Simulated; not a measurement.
# Er2P2O8, PBE: a self-consistent calculation at fixed positions

Program: an electronic-structure code (development build), plane waves with its own PAW datasets. The cell is a known structure type with other elements put in, then strained and with its atoms displaced. It was generated, and needn't be a real material.

## Input

Lengths are in Å, energies in eV and positions fractional. Keys for the starting density, mixing and convergence are left out.

```yaml
crystal:
  lattice:
    - [-3.359268, 3.584494, 3.055888]
    - [3.475071, -3.397564, 2.976836]
    - [3.203278, 3.241574, -2.848128]
  atoms:
    - { symbol: Er, position: [0.017598, 0.011077, 0.998044] }
    - { symbol: Er, position: [0.73109, 0.2415, 0.490188] }
    - { symbol: P, position: [0.482347, 0.494907, 0.983355] }
    - { symbol: P, position: [0.24215, 0.742535, 0.498161] }
    - { symbol: O, position: [0.499267, 0.317307, 0.184464] }
    - { symbol: O, position: [0.05523, 0.388384, 0.33581] }
    - { symbol: O, position: [0.128177, 0.299842, 0.823448] }
    - { symbol: O, position: [0.038236, 0.715177, 0.663106] }
    - { symbol: O, position: [0.264482, 0.939724, 0.312881] }
    - { symbol: O, position: [0.70394, 0.518463, 0.800912] }
    - { symbol: O, position: [0.605974, 0.927387, 0.681048] }
    - { symbol: O, position: [0.694161, 0.884229, 0.179329] }
kpoints:
  mp_grid: { grid: [4, 4, 4], shift: [0.5, 0.0, 0.5] }
magnetization:
  spin_polarized: false
scf:
  occupations: { method: fermi_dirac }
  lower_state_search: "off"
hamiltonian:
  pseudopotentials: { kind: paw }
  xc: pbe
basis:
  ecutwfc: 420
```

## Result

- Free energy: -30230.1846 eV per cell, -2519.1821 eV per atom (its zero depends on the PAW datasets)
- Energy extrapolated to zero smearing: -30229.5700 eV per cell
- Valence electrons: 102
- k-points at the start of the run: 32
- Spin: not polarised

Electrons near each atom are the smooth valence density's integral over a sphere (radii in Å: Er 1.40, P 1.39, O 0.95). The spheres may overlap, only waves up to 11 Å⁻¹ are summed, and the values aren't ionic charges.

| Atom | Electrons |
|---|---|
| Er 1 | 20.42 |
| Er 2 | 20.57 |
| P 3 | 6.70 |
| P 4 | 7.64 |
| O 5 | 5.82 |
| O 6 | 5.87 |
| O 7 | 5.84 |
| O 8 | 5.88 |
| O 9 | 5.82 |
| O 10 | 5.76 |
| O 11 | 5.76 |
| O 12 | 5.73 |

Long-wave Fourier components of the smooth valence density, as its integral over the cell times exp(-iG·r), in electrons:

| h k l | d, Å | Re | Im |
|---|---|---|---|
| 1 -1 0 | 4.883 | -0.99 | -1.93 |
| 1 0 0 | 4.658 | 13.4 | 13.8 |
| 0 0 1 | 4.655 | -1.35 | -0.61 |
| 0 1 0 | 4.562 | 15.1 | -15.9 |
| 1 0 -1 | 4.381 | 15.8 | -17.8 |
| 0 1 -1 | 4.377 | 17.2 | 14.1 |
| 1 -1 1 | 3.405 | 41.9 | 3.22 |
| 1 -1 -1 | 3.334 | 41.8 | -0.99 |
| 1 1 -1 | 3.010 | -0.85 | -2.00 |
| 2 -1 0 | 2.795 | 8.19 | -7.76 |
| 1 0 1 | 2.748 | 6.62 | -6.38 |
| 1 -2 0 | 2.733 | 5.77 | -2.71 |
| 2 -1 -1 | 2.713 | 2.38 | 0.45 |
| 1 -2 1 | 2.710 | 3.21 | 5.59 |

This state isn't known to be the ground state.
